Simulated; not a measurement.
# Se2KTi2, PBEsol: a self-consistent calculation at fixed positions

Program: an electronic-structure code (development build), plane waves with its own PAW datasets. The cell is a known structure type with other elements put in, at an estimated volume. It was generated, and needn't be a real material.

## Input

Lengths are in Å, energies in eV and positions fractional. Keys for the starting density, mixing and convergence are left out.

```yaml
crystal:
  lattice:
    - [0.0, 4.044054, 0.0]
    - [4.044054, 0.0, 0.0]
    - [2.022027, 2.022027, -6.842676]
  atoms:
    - { symbol: Se, position: [0.36, 0.36, 0.28] }
    - { symbol: Se, position: [0.64, 0.64, 0.72] }
    - { symbol: K, position: [0.0, 0.0, 0.0] }
    - { symbol: Ti, position: [0.75, 0.25, 0.5] }
    - { symbol: Ti, position: [0.25, 0.75, 0.5] }
kpoints:
  mp_grid: { grid: [5, 5, 3], shift: [0.0, 0.0, 0.0] }
magnetization:
  spin_polarized: true
  magnetic_field: 85.02
scf:
  occupations: { method: fermi_dirac }
hamiltonian:
  pseudopotentials: { kind: paw }
  xc: pbesol
basis:
  ecutwfc: 420
```

## Result

- Free energy: -17317.1320 eV per cell, -3463.4264 eV per atom (its zero depends on the PAW datasets)
- Energy extrapolated to zero smearing: -17317.0672 eV per cell
- Valence electrons: 65
- k-points at the start of the run: 24
- Spin: collinear
- Total spin moment of the cell: about 0.1 μB

Electrons near each atom are the smooth valence density's integral over a sphere (radii in Å: Se 1.40, K 1.40, Ti 1.40). The spheres may overlap, only waves up to 11 Å⁻¹ are summed, and the values aren't ionic charges. The spin moments are the program's own, from other spheres that don't overlap.

| Atom | Electrons | Spin moment, μB |
|---|---|---|
| Se 1 | 15.26 | 0.00 |
| Se 2 | 15.26 | 0.00 |
| K 3 | 7.83 | 0.00 |
| Ti 4 | 11.14 | 0.02 |
| Ti 5 | 11.14 | 0.02 |

Long-wave Fourier components of the smooth valence density, as its integral over the cell times exp(-iG·r), in electrons:

| h k l | d, Å | Re | Im |
|---|---|---|---|
| 0 0 1 | 6.843 | -19.2 | 0.00 |
| 0 1 0 | 3.878 | -9.85 | 0.00 |
| 0 1 1 | 3.878 | -9.85 | 0.00 |
| 1 0 0 | 3.878 | -9.85 | 0.00 |
| 1 0 1 | 3.878 | -9.85 | 0.00 |
| 0 0 2 | 3.421 | -0.14 | 0.00 |
| 0 1 2 | 3.026 | 24.2 | 0.00 |
| 0 1 -1 | 3.026 | 24.2 | 0.00 |
| 1 0 2 | 3.026 | 24.2 | 0.00 |
| 1 0 -1 | 3.026 | 24.2 | 0.00 |
| 1 1 1 | 2.860 | 12.1 | 0.00 |
| 1 -1 0 | 2.860 | 12.1 | 0.00 |
| 1 1 0 | 2.639 | 13.8 | 0.00 |
| 1 1 2 | 2.639 | 13.8 | 0.00 |

This state isn't known to be the ground state.
